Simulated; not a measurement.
# NaBeH3, a composed functional: a self-consistent calculation at fixed positions

Program: an electronic-structure code (development build), plane waves with its own PAW datasets. The cell matches entry 4343940 of the Crystallography Open Database, at 0.978 times its volume per atom.

## Input

Lengths are in Å, energies in eV and positions fractional. Keys for the starting density, mixing and convergence are left out.

```yaml
crystal:
  lattice:
    - [3.2417, 0.0, 0.0]
    - [0.0, 3.2417, 0.0]
    - [0.0, 0.0, 3.2417]
  atoms:
    - { symbol: Na, position: [0.5, 0.5, 0.5] }
    - { symbol: Be, position: [0.0, 0.0, 0.0] }
    - { symbol: H, position: [0.0, 0.0, 0.5] }
    - { symbol: H, position: [0.5, 0.0, 0.0] }
    - { symbol: H, position: [0.0, 0.5, 0.0] }
kpoints:
  mp_grid: { grid: [4, 4, 4], shift: [0, 0, 0] }
magnetization:
  spin_polarized: false
scf:
  occupations: { method: fermi_dirac }
hamiltonian:
  pseudopotentials: { kind: paw }
  xc:
    exchange: pbe
    correlation: pbe
    exx: { coeff: 0.31, omega: 0.21 }
basis:
  ecutwfc: 420
```

## Result

The hybrid ran on the mesh above. Its free energy and density were then corrected to a 6×6×6 mesh, by adding the change that a PBE run showed between the two meshes.

- Free energy: -1627.5569 eV per cell, -325.5114 eV per atom (its zero depends on the PAW datasets)
- Valence electrons: 14
- k-points at the start of the run: 10
- Spin: not polarised

Electrons near each atom are the smooth valence density's integral over a sphere (radii in Å: Na 1.40, Be 1.31, H 0.66). The spheres may overlap, only waves up to 11 Å⁻¹ are summed, and the values aren't ionic charges.

| Atom | Electrons |
|---|---|
| Na 1 | 8.51 |
| Be 2 | 2.27 |
| H 3 | 0.73 |
| H 4 | 0.73 |
| H 5 | 0.73 |

Long-wave Fourier components of the smooth valence density, as its integral over the cell times exp(-iG·r), in electrons:

| h k l | d, Å | Re | Im |
|---|---|---|---|
| 0 0 1 | 3.242 | -5.44 | 0.00 |
| 0 1 0 | 3.242 | -5.44 | 0.00 |
| 1 0 0 | 3.242 | -5.44 | 0.00 |
| 0 1 1 | 2.292 | 5.39 | 0.00 |
| 0 1 -1 | 2.292 | 5.39 | 0.00 |
| 1 0 1 | 2.292 | 5.39 | 0.00 |
| 1 0 -1 | 2.292 | 5.39 | 0.00 |
| 1 1 0 | 2.292 | 5.39 | 0.00 |
| 1 -1 0 | 2.292 | 5.39 | 0.00 |
| 1 1 1 | 1.872 | -6.42 | 0.00 |
| 1 1 -1 | 1.872 | -6.42 | 0.00 |
| 1 -1 1 | 1.872 | -6.42 | 0.00 |
| 1 -1 -1 | 1.872 | -6.42 | 0.00 |
| 0 0 2 | 1.621 | 5.38 | 0.00 |

This state isn't known to be the ground state.
